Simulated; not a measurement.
# B4Co4Sm2, PBE: a self-consistent calculation at fixed positions

Program: an electronic-structure code (development build), plane waves with its own PAW datasets. The cell is strained, with displaced atoms. It was generated, and needn't be a real material.

## Input

Lengths are in Å, energies in eV and positions fractional. Keys for the starting density, mixing and convergence are left out.

```yaml
crystal:
  lattice:
    - [-0.021477, 7.461417, -0.115753]
    - [3.712794, -0.010739, 0.036699]
    - [1.801145, 1.938653, -4.982507]
  atoms:
    - { symbol: B, position: [0.182826, 0.367256, 0.227089] }
    - { symbol: B, position: [0.688633, 0.363797, 0.265326] }
    - { symbol: B, position: [0.322496, 0.631329, 0.755444] }
    - { symbol: B, position: [0.811562, 0.633946, 0.760787] }
    - { symbol: Co, position: [0.365804, 0.277744, 0.486575] }
    - { symbol: Co, position: [0.852413, 0.282588, 0.515963] }
    - { symbol: Co, position: [0.132048, 0.709986, 0.501551] }
    - { symbol: Co, position: [0.625646, 0.756361, 0.486076] }
    - { symbol: Sm, position: [0.007214, 0.019247, 0.983573] }
    - { symbol: Sm, position: [0.50642, 0.000298, 0.0107] }
kpoints:
  mp_grid: { grid: [3, 5, 4], shift: [0.0, 0.5, 0.5] }
magnetization:
  spin_polarized: false
scf:
  occupations: { method: fermi_dirac }
  lower_state_search: "off"
hamiltonian:
  pseudopotentials: { kind: paw }
  xc: pbe
basis:
  ecutwfc: 420
```

## Result

- Free energy: -37609.9936 eV per cell, -3760.9994 eV per atom (its zero depends on the PAW datasets)
- Energy extrapolated to zero smearing: -37609.1786 eV per cell
- Valence electrons: 112
- k-points at the start of the run: 30
- Spin: not polarised

Electrons near each atom are the smooth valence density's integral over a sphere (radii in Å: B 1.15, Co 1.39, Sm 1.40). The spheres may overlap, only waves up to 11 Å⁻¹ are summed, and the values aren't ionic charges.

| Atom | Electrons |
|---|---|
| B 1 | 2.54 |
| B 2 | 2.65 |
| B 3 | 2.58 |
| B 4 | 2.59 |
| Co 5 | 16.81 |
| Co 6 | 16.84 |
| Co 7 | 16.75 |
| Co 8 | 16.89 |
| Sm 9 | 13.73 |
| Sm 10 | 13.73 |

Long-wave Fourier components of the smooth valence density, as its integral over the cell times exp(-iG·r), in electrons:

| h k l | d, Å | Re | Im |
|---|---|---|---|
| 1 0 0 | 6.912 | -1.58 | 0.46 |
| 1 0 1 | 5.032 | 0.56 | 3.88 |
| 0 0 1 | 4.969 | -35.3 | -0.46 |
| 2 0 1 | 3.528 | 20.2 | -0.83 |
| 0 1 0 | 3.500 | 7.36 | -1.21 |
| 1 0 -1 | 3.464 | 2.34 | -4.67 |
| 2 0 0 | 3.456 | 8.45 | -2.20 |
| 0 1 1 | 3.455 | 23.7 | -1.11 |
| 1 -1 0 | 3.302 | -3.37 | 3.29 |
| 1 1 1 | 3.269 | 2.60 | 0.38 |
| 1 1 0 | 2.970 | -1.98 | 1.32 |
| 1 -1 -1 | 2.938 | 3.63 | 0.51 |
| 1 0 2 | 2.682 | 0.19 | -1.95 |
| 2 -1 0 | 2.638 | -25.0 | -5.81 |

This state isn't known to be the ground state.
